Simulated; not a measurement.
# S2YbNa, PBE: a self-consistent calculation at fixed positions

Program: an electronic-structure code (development build), plane waves with its own PAW datasets. The cell matches entry 1537918 of the Crystallography Open Database, at 0.974 times its volume per atom.

## Input

Lengths are in Å, energies in eV and positions fractional. Keys for the starting density, mixing and convergence are left out.

```yaml
crystal:
  lattice:
    - [3.876172, 0.0, 0.0]
    - [-1.938086, 3.356864, 0.0]
    - [-1.938086, 1.118955, 6.608993]
  atoms:
    - { symbol: S, position: [0.26, 0.74, 0.78] }
    - { symbol: S, position: [0.74, 0.26, 0.22] }
    - { symbol: Yb, position: [0.0, 0.0, 0.0] }
    - { symbol: Na, position: [0.5, 0.5, 0.5] }
kpoints:
  mp_grid: { grid: [5, 5, 3], shift: [0.0, 0.0, 0.5] }
magnetization:
  spin_polarized: false
scf:
  occupations: { method: fermi_dirac, width: 0.0177 }
  lower_state_search: "off"
hamiltonian:
  pseudopotentials: { kind: paw }
  xc: pbe
basis:
  ecutwfc: 420
```

## Result

- Free energy: -17091.7811 eV per cell, -4272.9453 eV per atom (its zero depends on the PAW datasets)
- Energy extrapolated to zero smearing: -17091.7793 eV per cell
- Valence electrons: 45
- k-points at the start of the run: 24
- Spin: not polarised

Electrons near each atom are the smooth valence density's integral over a sphere (radii in Å: S 1.32, Yb 1.40, Na 1.40). The spheres may overlap, only waves up to 11 Å⁻¹ are summed, and the values aren't ionic charges.

| Atom | Electrons |
|---|---|
| S 1 | 5.40 |
| S 2 | 5.40 |
| Yb 3 | 22.11 |
| Na 4 | 8.27 |

Long-wave Fourier components of the smooth valence density, as the integral over the cell of the density times exp(-iG·r), in electrons:

| h k l | d, Å | Re | Im |
|---|---|---|---|
| 0 0 1 | 6.609 | 15.4 | 0.00 |
| 1 0 0 | 3.310 | 9.97 | 0.00 |
| 0 1 0 | 3.310 | 9.97 | 0.00 |
| 1 -1 -1 | 3.310 | 9.97 | 0.00 |
| 0 0 2 | 3.304 | 18.4 | 0.00 |
| 0 1 1 | 3.179 | 17.9 | 0.00 |
| 1 0 -1 | 3.179 | 17.9 | 0.00 |
| 1 -1 0 | 3.179 | 17.9 | 0.00 |
| 0 1 -1 | 2.780 | 26.5 | 0.00 |
| 1 0 1 | 2.780 | 26.5 | 0.00 |
| 1 -1 -2 | 2.780 | 26.5 | 0.00 |
| 0 1 2 | 2.562 | 7.34 | 0.00 |
| 1 0 -2 | 2.562 | 7.34 | 0.00 |
| 1 -1 1 | 2.562 | 7.34 | 0.00 |

This state isn't known to be the ground state.
